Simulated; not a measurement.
# SnSe4Cu2Zn, a composed functional: a self-consistent calculation at fixed positions

Program: an electronic-structure code (development build), plane waves with its own PAW datasets. The cell is strained, with displaced atoms. It was generated, and needn't be a real material.

## Input

Lengths are in Å, energies in eV and positions fractional. Keys for the starting density, mixing and convergence are left out.

```yaml
crystal:
  lattice:
    - [0.023543, 5.672283, 0.019585]
    - [5.699176, 0.023543, -0.005565]
    - [2.866906, 2.828394, -5.582039]
  atoms:
    - { symbol: Sn, position: [0.505349, 0.507165, 0.954684] }
    - { symbol: Se, position: [0.651058, 0.600492, 0.246072] }
    - { symbol: Se, position: [0.398802, 0.865885, 0.716282] }
    - { symbol: Se, position: [0.129948, 0.078554, 0.24557] }
    - { symbol: Se, position: [0.88001, 0.37267, 0.734977] }
    - { symbol: Cu, position: [0.754164, 0.215676, 0.5139] }
    - { symbol: Cu, position: [0.281104, 0.765602, 0.497973] }
    - { symbol: Zn, position: [0.990501, 0.96014, 0.035306] }
kpoints:
  mp_grid: { grid: [2, 2, 2], shift: [0, 0, 0] }
magnetization:
  spin_polarized: false
scf:
  occupations: { method: methfessel_paxton, width: 0.0489 }
hamiltonian:
  pseudopotentials: { kind: paw }
  xc: { preset: r2scan0, exx: 0.114 }
basis:
  ecutwfc: 500
```

## Result

The hybrid ran on the mesh above. Its free energy and density were then corrected to a 4×4×3 mesh, by adding the change that an r2SCAN run showed between the two meshes.

- Free energy: -44537.8916 eV per cell, -5567.2365 eV per atom (its zero depends on the PAW datasets)
- Valence electrons: 128
- k-points at the start of the run: 8
- Spin: not polarised

Electrons near each atom are the smooth valence density's integral over a sphere (radii in Å: Sn 1.40, Se 1.40, Cu 1.40, Zn 1.40). The spheres may overlap, only waves up to 11 Å⁻¹ are summed, and the values aren't ionic charges.

| Atom | Electrons |
|---|---|
| Sn 1 | 12.44 |
| Se 2 | 15.15 |
| Se 3 | 15.49 |
| Se 4 | 15.23 |
| Se 5 | 15.21 |
| Cu 6 | 18.62 |
| Cu 7 | 18.78 |
| Zn 8 | 11.39 |

Long-wave Fourier components of the smooth valence density, as its integral over the cell times exp(-iG·r), in electrons:

| h k l | d, Å | Re | Im |
|---|---|---|---|
| 0 0 1 | 5.589 | -17.0 | 1.81 |
| 0 1 1 | 5.081 | -3.66 | -5.25 |
| 0 1 0 | 5.073 | 4.84 | 5.37 |
| 1 0 0 | 5.072 | -3.29 | 3.79 |
| 1 0 1 | 5.044 | 1.84 | -5.97 |
| 1 1 1 | 4.037 | -12.3 | 4.41 |
| 1 -1 0 | 4.004 | -13.8 | -1.03 |
| 1 1 0 | 3.278 | 48.0 | -45.2 |
| 1 1 2 | 3.267 | 36.4 | 43.7 |
| 1 -1 -1 | 3.264 | 61.1 | 37.4 |
| 1 -1 1 | 3.245 | 39.6 | -52.0 |
| 1 0 -1 | 3.124 | 5.73 | 7.22 |
| 0 1 2 | 3.122 | 4.96 | -8.62 |
| 0 1 -1 | 3.116 | -8.15 | 6.37 |

This state isn't known to be the ground state.
